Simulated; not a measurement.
# IrSe, a composed functional: a self-consistent calculation at fixed positions

Program: an electronic-structure code (development build), plane waves with its own PAW datasets. The cell is a known structure type with other elements put in, at an estimated volume. It was generated, and needn't be a real material.

## Input

Lengths are in Å, energies in eV and positions fractional. Keys for the starting density, mixing and convergence are left out.

```yaml
crystal:
  lattice:
    - [0.0, 2.717307, 2.717307]
    - [2.717307, 0.0, 2.717307]
    - [2.717307, 2.717307, 0.0]
  atoms:
    - { symbol: Ir, position: [0.0, 0.0, 0.0] }
    - { symbol: Se, position: [0.25, 0.25, 0.25] }
kpoints:
  mp_grid: { grid: [4, 4, 4], shift: [0, 0, 0] }
magnetization:
  spin_polarized: false
scf:
  occupations: { method: fermi_dirac }
hamiltonian:
  pseudopotentials: { kind: paw }
  xc: { exchange: pbe, correlation: pbe, exx: { coeff: 0.427 } }
basis:
  ecutwfc: 420
```

## Result

The hybrid ran on the mesh above. Its free energy and density were then corrected to a 6×6×6 mesh, by adding the change that a PBE run showed between the two meshes.

- Free energy: -17404.0388 eV per cell, -8702.0194 eV per atom (its zero depends on the PAW datasets)
- Valence electrons: 33
- k-points at the start of the run: 8
- Spin: not polarised

Electrons near each atom are the smooth valence density's integral over a sphere (radii in Å: Ir 1.40, Se 1.40). The spheres may overlap, only waves up to 11 Å⁻¹ are summed, and the values aren't ionic charges.

| Atom | Electrons |
|---|---|
| Ir 1 | 16.30 |
| Se 2 | 15.60 |

Long-wave Fourier components of the smooth valence density, as its integral over the cell times exp(-iG·r), in electrons:

| h k l | d, Å | Re | Im |
|---|---|---|---|
| 0 0 1 | 3.138 | 10.4 | -11.1 |
| 0 1 0 | 3.138 | 10.4 | -11.1 |
| 1 0 0 | 3.138 | 10.4 | -11.1 |
| 1 1 1 | 3.138 | 10.4 | 11.1 |
| 0 1 1 | 2.717 | -1.10 | 0.00 |
| 1 0 1 | 2.717 | -1.10 | 0.00 |
| 1 1 0 | 2.717 | -1.10 | 0.00 |
| 0 1 -1 | 1.921 | 12.7 | 0.00 |
| 1 0 -1 | 1.921 | 12.7 | 0.00 |
| 1 1 2 | 1.921 | 12.7 | 0.00 |
| 1 2 1 | 1.921 | 12.7 | 0.00 |
| 1 -1 0 | 1.921 | 12.7 | 0.00 |
| 2 1 1 | 1.921 | 12.7 | 0.00 |
| 0 1 2 | 1.639 | 3.65 | 6.21 |

This state isn't known to be the ground state.
